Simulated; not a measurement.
# Ru2Se2Ge2, PBE0: a self-consistent calculation at fixed positions

Program: an electronic-structure code (development build), plane waves with its own PAW datasets. The cell is a known structure type with other elements put in, at an estimated volume. It was generated, and needn't be a real material.

## Input

Lengths are in Å, energies in eV and positions fractional. Keys for the starting density, mixing and convergence are left out.

```yaml
crystal:
  lattice:
    - [3.598569, 0.0, 0.0]
    - [0.0, 3.598569, 0.0]
    - [0.0, 0.0, 8.031238]
  atoms:
    - { symbol: Ru, position: [0.0, 0.5, 0.263], spin: 2.0 }
    - { symbol: Ru, position: [0.5, 0.0, 0.737], spin: -2.0 }
    - { symbol: Se, position: [0.0, 0.5, 0.62], spin: 0.0 }
    - { symbol: Se, position: [0.5, 0.0, 0.38], spin: 0.0 }
    - { symbol: Ge, position: [0.0, 0.0, 0.0], spin: 0.0 }
    - { symbol: Ge, position: [0.5, 0.5, 0.0], spin: 0.0 }
kpoints:
  mp_grid: { grid: [5, 5, 3], shift: [0, 0, 0] }
magnetization:
  spin_polarized: true
scf:
  occupations: { method: fermi_dirac }
hamiltonian:
  pseudopotentials: { kind: paw }
  xc: pbe0
basis:
  ecutwfc: 420
```

## Result

- Free energy: -31290.4714 eV per cell, -5215.0786 eV per atom (its zero depends on the PAW datasets)
- Energy extrapolated to zero smearing: -31290.4641 eV per cell
- Valence electrons: 92
- k-points at the start of the run: 12
- Spin: collinear
- Total spin moment of the cell: about -1.8 μB

Electrons near each atom are the smooth valence density's integral over a sphere (radii in Å: Ru 1.40, Se 1.40, Ge 1.40). The spheres may overlap, only waves up to 11 Å⁻¹ are summed, and the values aren't ionic charges. The spin moments are the program's own, from other spheres that don't overlap.

| Atom | Electrons | Spin moment, μB |
|---|---|---|
| Ru 1 | 14.93 | -0.70 |
| Ru 2 | 14.91 | -1.27 |
| Se 3 | 14.95 | 0.14 |
| Se 4 | 14.94 | 0.11 |
| Ge 5 | 13.10 | 0.00 |
| Ge 6 | 13.10 | 0.00 |

Long-wave Fourier components of the smooth valence density, as its integral over the cell times exp(-iG·r), in electrons:

| h k l | d, Å | Re | Im |
|---|---|---|---|
| 0 0 1 | 8.031 | 1.90 | 0.00 |
| 0 0 2 | 4.016 | 0.19 | 0.00 |
| 0 1 0 | 3.599 | -0.05 | 0.00 |
| 1 0 0 | 3.599 | 0.05 | 0.00 |
| 0 1 1 | 3.284 | 0.00 | 5.12 |
| 0 1 -1 | 3.284 | 0.00 | -5.12 |
| 1 0 1 | 3.284 | 0.00 | -5.12 |
| 1 0 -1 | 3.284 | 0.00 | 5.12 |
| 0 1 2 | 2.680 | 0.00 | 17.3 |
| 0 1 -2 | 2.680 | 0.00 | -17.3 |
| 1 0 2 | 2.680 | 0.00 | -17.3 |
| 1 0 -2 | 2.680 | 0.00 | 17.3 |
| 0 0 3 | 2.677 | 34.8 | -0.02 |
| 1 1 0 | 2.545 | -18.0 | 0.00 |

This state isn't known to be the ground state.
